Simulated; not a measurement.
# Nb2Cr4, r2SCAN: a self-consistent calculation at fixed positions

Program: an electronic-structure code (development build), plane waves with its own PAW datasets. The cell is strained, with displaced atoms. It was generated, and needn't be a real material.

## Input

Lengths are in Å, energies in eV and positions fractional. Keys for the starting density, mixing and convergence are left out.

```yaml
crystal:
  lattice:
    - [-0.054629, 3.382585, 3.440236]
    - [3.387551, -0.143071, 3.528679]
    - [3.368924, 3.4524, -0.124444]
  atoms:
    - { symbol: Nb, position: [0.001615, 0.992126, 0.000738] }
    - { symbol: Nb, position: [0.249464, 0.24171, 0.25478] }
    - { symbol: Cr, position: [0.62331, 0.629266, 0.617549] }
    - { symbol: Cr, position: [0.134375, 0.622621, 0.61637] }
    - { symbol: Cr, position: [0.61489, 0.632423, 0.121273] }
    - { symbol: Cr, position: [0.618284, 0.135668, 0.630542] }
kpoints:
  mp_grid: { grid: [5, 5, 5], shift: [0.5, 0.0, 0.0] }
magnetization:
  spin_polarized: false
scf:
  occupations: { method: fermi_dirac }
  lower_state_search: "off"
hamiltonian:
  pseudopotentials: { kind: paw }
  xc: r2scan
basis:
  ecutwfc: 500
```

## Result

- Free energy: -22657.0996 eV per cell, -3776.1833 eV per atom (its zero depends on the PAW datasets)
- Energy extrapolated to zero smearing: -22657.0068 eV per cell
- Valence electrons: 82
- k-points at the start of the run: 63
- Spin: not polarised

Electrons near each atom are the smooth valence density's integral over a sphere (radii in Å: Nb 1.40, Cr 1.40). The spheres may overlap, only waves up to 11 Å⁻¹ are summed, and the values aren't ionic charges.

| Atom | Electrons |
|---|---|
| Nb 1 | 11.33 |
| Nb 2 | 11.34 |
| Cr 3 | 13.98 |
| Cr 4 | 13.95 |
| Cr 5 | 13.90 |
| Cr 6 | 13.90 |

Long-wave Fourier components of the smooth valence density, as its integral over the cell times exp(-iG·r), in electrons:

| h k l | d, Å | Re | Im |
|---|---|---|---|
| 0 1 0 | 4.110 | -6.42 | 7.21 |
| 0 0 1 | 4.080 | -7.39 | 6.40 |
| 1 0 0 | 3.979 | -8.12 | 5.32 |
| 1 1 1 | 3.894 | -7.29 | -6.15 |
| 1 1 0 | 3.542 | 0.73 | -0.14 |
| 1 0 1 | 3.484 | -0.18 | 0.07 |
| 0 1 1 | 3.405 | 2.19 | 0.16 |
| 0 1 -1 | 2.562 | 11.0 | 0.68 |
| 1 0 -1 | 2.469 | 10.5 | 1.07 |
| 1 -1 0 | 2.462 | 10.4 | 0.34 |
| 1 2 1 | 2.441 | 10.3 | 1.96 |
| 2 1 1 | 2.412 | 10.1 | 1.01 |
| 1 1 2 | 2.409 | 10.0 | -1.22 |
| 1 1 -1 | 2.163 | 14.4 | -14.2 |

This state isn't known to be the ground state.
